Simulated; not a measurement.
# Li4Fe2Si2O8, PBE: a self-consistent calculation at fixed positions

Program: an electronic-structure code (development build), plane waves with its own PAW datasets. The cell is strained, with displaced atoms. It was generated, and needn't be a real material.

## Input

Lengths are in Å, energies in eV and positions fractional. Keys for the starting density, mixing and convergence are left out.

```yaml
crystal:
  lattice:
    - [6.244907, 0.084707, -0.094728]
    - [0.072209, 5.292155, -0.025195]
    - [-0.075028, -0.023409, 5.161742]
  atoms:
    - { symbol: Li, position: [0.217344, 0.317693, 0.013364] }
    - { symbol: Li, position: [0.280812, 0.657176, 0.517288] }
    - { symbol: Li, position: [0.757582, 0.347687, 0.009043] }
    - { symbol: Li, position: [0.731691, 0.658799, 0.495385] }
    - { symbol: Fe, position: [0.475789, 0.795164, 0.003777] }
    - { symbol: Fe, position: [0.001548, 0.154598, 0.53641] }
    - { symbol: Si, position: [0.968583, 0.829764, 0.014754] }
    - { symbol: Si, position: [0.501753, 0.159753, 0.531532] }
    - { symbol: O, position: [0.214652, 0.685165, 0.914411] }
    - { symbol: O, position: [0.283166, 0.316997, 0.367202] }
    - { symbol: O, position: [0.797762, 0.671782, 0.895671] }
    - { symbol: O, position: [0.7125, 0.319987, 0.377291] }
    - { symbol: O, position: [0.99425, 0.09707, 0.923333] }
    - { symbol: O, position: [0.469605, 0.839878, 0.42353] }
    - { symbol: O, position: [0.510732, 0.165601, 0.822125] }
    - { symbol: O, position: [0.978209, 0.823606, 0.372631] }
kpoints:
  mp_grid: { grid: [3, 4, 4], shift: [0.0, 0.5, 0.0] }
magnetization:
  spin_polarized: false
scf:
  occupations: { method: fermi_dirac }
  lower_state_search: "off"
hamiltonian:
  pseudopotentials: { kind: paw }
  xc: pbe
basis:
  ecutwfc: 420
```

## Result

- Free energy: -15597.0344 eV per cell, -974.8146 eV per atom (its zero depends on the PAW datasets)
- Energy extrapolated to zero smearing: -15596.7185 eV per cell
- Valence electrons: 100
- k-points at the start of the run: 24
- Spin: not polarised

Electrons near each atom are the smooth valence density's integral over a sphere (radii in Å: Li 1.40, Fe 1.40, Si 1.40, O 0.95). The spheres may overlap, only waves up to 11 Å⁻¹ are summed, and the values aren't ionic charges.

| Atom | Electrons |
|---|---|
| Li 1 | 3.66 |
| Li 2 | 4.28 |
| Li 3 | 3.73 |
| Li 4 | 3.83 |
| Fe 5 | 15.70 |
| Fe 6 | 15.55 |
| Si 7 | 7.34 |
| Si 8 | 6.26 |
| O 9 | 5.79 |
| O 10 | 5.71 |
| O 11 | 5.93 |
| O 12 | 5.70 |
| O 13 | 5.94 |
| O 14 | 5.75 |
| O 15 | 5.88 |
| O 16 | 5.69 |

Long-wave Fourier components of the smooth valence density, as its integral over the cell times exp(-iG·r), in electrons:

| h k l | d, Å | Re | Im |
|---|---|---|---|
| 1 0 0 | 6.241 | 0.41 | -1.56 |
| 0 1 0 | 5.290 | 12.7 | 3.46 |
| 0 0 1 | 5.160 | 0.35 | 2.09 |
| 1 1 0 | 4.090 | 6.89 | -15.9 |
| 1 0 -1 | 4.036 | -12.9 | -3.67 |
| 1 -1 0 | 3.983 | 2.62 | 13.6 |
| 1 0 1 | 3.920 | -14.5 | 0.84 |
| 0 1 -1 | 3.710 | -4.45 | 16.4 |
| 0 1 1 | 3.678 | -1.67 | 23.5 |
| 1 1 -1 | 3.247 | -6.48 | -1.51 |
| 1 -1 -1 | 3.172 | -8.58 | 1.89 |
| 1 1 1 | 3.166 | -5.02 | -1.34 |
| 1 -1 1 | 3.134 | -9.84 | -0.16 |
| 2 0 0 | 3.121 | 18.8 | 6.51 |

This state isn't known to be the ground state.
